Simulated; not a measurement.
# Bi2Cm2, PBE: a self-consistent calculation at fixed positions

Program: an electronic-structure code (development build), plane waves with its own PAW datasets. The cell matches entry 1527406 of the Crystallography Open Database, at 1.046 times its volume per atom.

## Input

Lengths are in Å, energies in eV and positions fractional. Keys for the starting density, mixing and convergence are left out.

```yaml
crystal:
  lattice:
    - [3.21188028, 3.21188028, 6.42376056]
    - [-3.21188028, 3.21188028, 0.0]
    - [3.21188028, 3.21188028, 0.0]
  atoms:
    - { symbol: Bi, position: [0.0, 0.0, 0.0] }
    - { symbol: Bi, position: [0.5, 0.5, 0.0] }
    - { symbol: Cm, position: [0.0, 0.5, 0.5] }
    - { symbol: Cm, position: [0.5, 0.0, 0.5] }
kpoints:
  mp_grid: { grid: [3, 4, 5], shift: [0.5, 0.5, 0.5] }
magnetization:
  spin_polarized: true
scf:
  occupations: { method: fermi_dirac, width: 0.1078 }
hamiltonian:
  pseudopotentials: { kind: paw }
  xc: pbe
basis:
  ecutwfc: 420
```

## Result

- Free energy: -57184.6895 eV per cell, -14296.1724 eV per atom (its zero depends on the PAW datasets)
- Energy extrapolated to zero smearing: -57184.6585 eV per cell
- Valence electrons: 66
- k-points at the start of the run: 16
- Spin: collinear
- Total spin moment of the cell: about 13.8 μB

Electrons near each atom are the smooth valence density's integral over a sphere (radii in Å: Bi 1.40, Cm 1.40). The spheres may overlap, only waves up to 11 Å⁻¹ are summed, and the values aren't ionic charges. The spin moments are the program's own, from other spheres that don't overlap.

| Atom | Electrons | Spin moment, μB |
|---|---|---|
| Bi 1 | 13.06 | -0.08 |
| Bi 2 | 13.06 | -0.08 |
| Cm 3 | 15.30 | 6.77 |
| Cm 4 | 15.30 | 6.77 |

Long-wave Fourier components of the smooth valence density, as its integral over the cell times exp(-iG·r), in electrons:

| h k l | d, Å | Re | Im |
|---|---|---|---|
| 0 0 1 | 3.709 | -3.54 | 0.00 |
| 1 1 0 | 3.709 | -3.55 | 0.00 |
| 1 -1 0 | 3.709 | -3.55 | 0.00 |
| 2 0 1 | 3.709 | -3.55 | 0.00 |
| 1 1 1 | 3.212 | 37.3 | 0.00 |
| 1 -1 1 | 3.212 | 37.3 | 0.00 |
| 2 0 0 | 3.212 | 37.4 | 0.00 |
| 3 1 1 | 2.271 | 24.4 | 0.00 |
| 3 -1 1 | 2.271 | 24.4 | 0.00 |
| 0 2 0 | 2.271 | 24.4 | 0.00 |
| 1 1 -1 | 2.271 | 24.4 | 0.00 |
| 1 -1 -1 | 2.271 | 24.4 | 0.00 |
| 2 0 2 | 2.271 | 24.4 | 0.00 |
| 0 2 1 | 1.937 | -2.39 | 0.00 |

This state isn't known to be the ground state. An open f shell has many self-consistent states, and a run often ends in a higher one.
